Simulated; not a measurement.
# HgAg2I4, a composed functional: a self-consistent calculation at fixed positions

Program: an electronic-structure code (development build), plane waves with its own PAW datasets. The cell is strained, with displaced atoms. It was generated, and needn't be a real material.

## Input

Lengths are in Å, energies in eV and positions fractional. Keys for the starting density, mixing and convergence are left out.

```yaml
crystal:
  lattice:
    - [6.594067, 0.019052, 0.063686]
    - [0.019052, 6.339697, -0.042884]
    - [0.063686, -0.042884, 6.424811]
  atoms:
    - { symbol: Hg, position: [0.052927, 0.079925, 0.961589] }
    - { symbol: Ag, position: [0.98064, 0.484578, 0.445976] }
    - { symbol: Ag, position: [0.485224, 0.960086, 0.500628] }
    - { symbol: I, position: [0.235658, 0.311353, 0.243287] }
    - { symbol: I, position: [0.311964, 0.733197, 0.741336] }
    - { symbol: I, position: [0.736557, 0.733554, 0.255893] }
    - { symbol: I, position: [0.75859, 0.207629, 0.766846] }
kpoints:
  mp_grid: { grid: [2, 2, 2], shift: [0, 0, 0] }
magnetization:
  spin_polarized: false
scf:
  occupations: { method: fermi_dirac }
hamiltonian:
  pseudopotentials: { kind: paw }
  xc: { exchange: pbe, correlation: pbe, exx: { coeff: 0.438 } }
basis:
  ecutwfc: 420
```

## Result

The hybrid ran on the mesh above. Its free energy and density were then corrected to a 3×3×3 mesh, by adding the change that a PBE run showed between the two meshes.

- Free energy: -59083.8319 eV per cell, -8440.5474 eV per atom (its zero depends on the PAW datasets)
- Valence electrons: 126
- k-points at the start of the run: 8
- Spin: not polarised

Electrons near each atom are the smooth valence density's integral over a sphere (radii in Å: Hg 1.40, Ag 1.40, I 1.40). The spheres may overlap, only waves up to 11 Å⁻¹ are summed, and the values aren't ionic charges.

| Atom | Electrons |
|---|---|
| Hg 1 | 18.59 |
| Ag 2 | 18.24 |
| Ag 3 | 18.19 |
| I 4 | 15.26 |
| I 5 | 15.19 |
| I 6 | 15.19 |
| I 7 | 15.20 |

Long-wave Fourier components of the smooth valence density, as its integral over the cell times exp(-iG·r), in electrons:

| h k l | d, Å | Re | Im |
|---|---|---|---|
| 1 0 0 | 6.593 | 12.0 | -4.11 |
| 0 0 1 | 6.423 | -15.3 | -1.54 |
| 0 1 0 | 6.339 | 10.2 | -4.24 |
| 1 0 1 | 4.647 | 17.1 | -10.5 |
| 1 1 0 | 4.584 | -19.4 | -20.2 |
| 1 0 -1 | 4.556 | 14.8 | 1.71 |
| 1 -1 0 | 4.556 | -14.6 | 21.1 |
| 0 1 -1 | 4.543 | 11.5 | -30.0 |
| 0 1 1 | 4.482 | 14.9 | 4.00 |
| 1 -1 1 | 3.757 | 36.3 | -35.5 |
| 1 1 1 | 3.738 | 40.5 | 51.2 |
| 1 1 -1 | 3.724 | 33.2 | -54.8 |
| 1 -1 -1 | 3.676 | 45.6 | 36.4 |
| 2 0 0 | 3.296 | -3.25 | 2.51 |

This state isn't known to be the ground state.
